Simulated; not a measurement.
# Tl2Ti2P2S10, PBE: a self-consistent calculation at fixed positions

Program: an electronic-structure code (development build), plane waves with its own PAW datasets. The cell is strained, with displaced atoms. It was generated, and needn't be a real material.

## Input

Lengths are in Å, energies in eV and positions fractional. Keys for the starting density, mixing and convergence are left out.

```yaml
crystal:
  lattice:
    - [6.176477, 0.016831, -0.159798]
    - [-0.215638, 7.096993, 0.028168]
    - [-1.413147, -2.560916, 8.520561]
  atoms:
    - { symbol: Tl, position: [0.281581, 0.31622, 0.548646] }
    - { symbol: Tl, position: [0.717471, 0.678808, 0.45245] }
    - { symbol: Ti, position: [0.498034, 0.274151, 0.003916] }
    - { symbol: Ti, position: [0.507195, 0.72385, 0.997993] }
    - { symbol: P, position: [0.724576, 0.102758, 0.275567] }
    - { symbol: P, position: [0.261559, 0.903362, 0.732106] }
    - { symbol: S, position: [0.397932, 0.056128, 0.172232] }
    - { symbol: S, position: [0.606119, 0.928994, 0.822361] }
    - { symbol: S, position: [0.333079, 0.529549, 0.123877] }
    - { symbol: S, position: [0.668861, 0.465429, 0.873082] }
    - { symbol: S, position: [0.836915, 0.304008, 0.173159] }
    - { symbol: S, position: [0.162832, 0.692973, 0.830265] }
    - { symbol: S, position: [0.167108, 0.17135, 0.83182] }
    - { symbol: S, position: [0.841111, 0.840226, 0.171525] }
    - { symbol: S, position: [0.772131, 0.177793, 0.501613] }
    - { symbol: S, position: [0.224857, 0.811058, 0.496541] }
kpoints:
  mp_grid: { grid: [3, 3, 2], shift: [0.5, 0.0, 0.5] }
magnetization:
  spin_polarized: false
scf:
  occupations: { method: fermi_dirac }
  lower_state_search: "off"
hamiltonian:
  pseudopotentials: { kind: paw }
  xc: pbe
basis:
  ecutwfc: 420
```

## Result

- Free energy: -38430.4404 eV per cell, -2401.9025 eV per atom (its zero depends on the PAW datasets)
- Energy extrapolated to zero smearing: -38430.4391 eV per cell
- Valence electrons: 120
- k-points at the start of the run: 9
- Spin: not polarised

Electrons near each atom are the smooth valence density's integral over a sphere (radii in Å: Tl 1.40, Ti 1.40, P 1.39, S 1.32). The spheres may overlap, only waves up to 11 Å⁻¹ are summed, and the values aren't ionic charges.

| Atom | Electrons |
|---|---|
| Tl 1 | 11.12 |
| Tl 2 | 11.12 |
| Ti 3 | 11.28 |
| Ti 4 | 11.25 |
| P 5 | 5.83 |
| P 6 | 5.62 |
| S 7 | 5.50 |
| S 8 | 5.41 |
| S 9 | 5.39 |
| S 10 | 5.37 |
| S 11 | 5.49 |
| S 12 | 5.48 |
| S 13 | 5.55 |
| S 14 | 5.50 |
| S 15 | 5.52 |
| S 16 | 5.41 |

Long-wave Fourier components of the smooth valence density, as its integral over the cell times exp(-iG·r), in electrons:

| h k l | d, Å | Re | Im |
|---|---|---|---|
| 0 0 1 | 8.489 | 10.5 | -0.06 |
| 0 1 0 | 6.802 | -1.06 | -0.05 |
| 0 1 -1 | 6.250 | 0.14 | 0.35 |
| 1 0 0 | 6.055 | -26.8 | 0.34 |
| 1 0 -1 | 5.466 | -35.3 | -0.28 |
| 1 -1 0 | 4.720 | 9.50 | -0.04 |
| 0 1 1 | 4.694 | -2.17 | -0.30 |
| 1 0 1 | 4.525 | -3.63 | 0.06 |
| 1 1 -1 | 4.508 | 3.85 | 0.39 |
| 1 1 0 | 4.348 | -3.07 | 0.20 |
| 0 0 2 | 4.245 | 22.4 | 0.06 |
| 1 -1 1 | 4.205 | -3.23 | 0.53 |
| 0 1 -2 | 4.176 | -4.28 | 0.29 |
| 1 -1 -1 | 4.050 | -8.82 | -0.53 |

This state isn't known to be the ground state.
